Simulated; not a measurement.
# K3Au3Sb2, PBEsol: a self-consistent calculation at fixed positions

Program: an electronic-structure code (development build), plane waves with its own PAW datasets. The cell is strained, with displaced atoms. It was generated, and needn't be a real material.

## Input

Lengths are in Å, energies in eV and positions fractional. Keys for the starting density, mixing and convergence are left out.

```yaml
crystal:
  lattice:
    - [6.072979, -0.007012, -0.001015]
    - [-3.042562, 5.22453, 0.001186]
    - [-3.039689, 1.744755, 7.164002]
  atoms:
    - { symbol: K, position: [0.509053, 0.491923, 0.506612] }
    - { symbol: Au, position: [0.515017, 0.003671, 0.022601] }
    - { symbol: Au, position: [0.99347, 0.524311, 0.990836] }
    - { symbol: Au, position: [0.505965, 0.496214, 0.002686] }
    - { symbol: Sb, position: [0.241846, 0.770513, 0.72144] }
    - { symbol: Sb, position: [0.785157, 0.235483, 0.268988] }
    - { symbol: K, position: [0.050526, 0.903973, 0.232671] }
    - { symbol: K, position: [0.857558, 0.040187, 0.758712] }
kpoints:
  mp_grid: { grid: [4, 4, 3], shift: [0.0, 0.5, 0.0] }
magnetization:
  spin_polarized: false
scf:
  occupations: { method: fermi_dirac }
  lower_state_search: "off"
hamiltonian:
  pseudopotentials: { kind: paw }
  xc: pbesol
basis:
  ecutwfc: 420
```

## Result

- Free energy: -56388.2710 eV per cell, -7048.5339 eV per atom (its zero depends on the PAW datasets)
- Energy extrapolated to zero smearing: -56388.2704 eV per cell
- Valence electrons: 114
- k-points at the start of the run: 24
- Spin: not polarised

Electrons near each atom are the smooth valence density's integral over a sphere (radii in Å: K 1.40, Au 1.40, Sb 1.40). The spheres may overlap, only waves up to 11 Å⁻¹ are summed, and the values aren't ionic charges.

| Atom | Electrons |
|---|---|
| K 1 | 7.81 |
| Au 2 | 17.97 |
| Au 3 | 17.94 |
| Au 4 | 17.85 |
| Sb 5 | 13.24 |
| Sb 6 | 13.42 |
| K 7 | 7.88 |
| K 8 | 7.88 |

Long-wave Fourier components of the smooth valence density, as its integral over the cell times exp(-iG·r), in electrons:

| h k l | d, Å | Re | Im |
|---|---|---|---|
| 0 0 1 | 7.163 | 41.3 | -1.49 |
| 1 -1 -1 | 5.105 | -12.5 | -2.20 |
| 1 0 0 | 5.095 | -8.47 | 6.15 |
| 0 1 0 | 5.073 | -7.45 | 3.52 |
| 1 -1 0 | 4.720 | -24.5 | -1.26 |
| 1 0 -1 | 4.713 | -24.0 | 4.19 |
| 0 1 1 | 4.697 | -26.0 | -0.02 |
| 1 -1 -2 | 3.757 | 8.90 | -7.45 |
| 1 0 1 | 3.752 | 6.81 | 1.84 |
| 0 1 -1 | 3.744 | 8.50 | 2.97 |
| 0 0 2 | 3.582 | 14.4 | -4.97 |
| 1 -1 1 | 3.326 | -18.7 | -2.15 |
| 1 0 -2 | 3.325 | -22.4 | -5.71 |
| 0 1 2 | 3.319 | -23.8 | -5.01 |

This state isn't known to be the ground state.
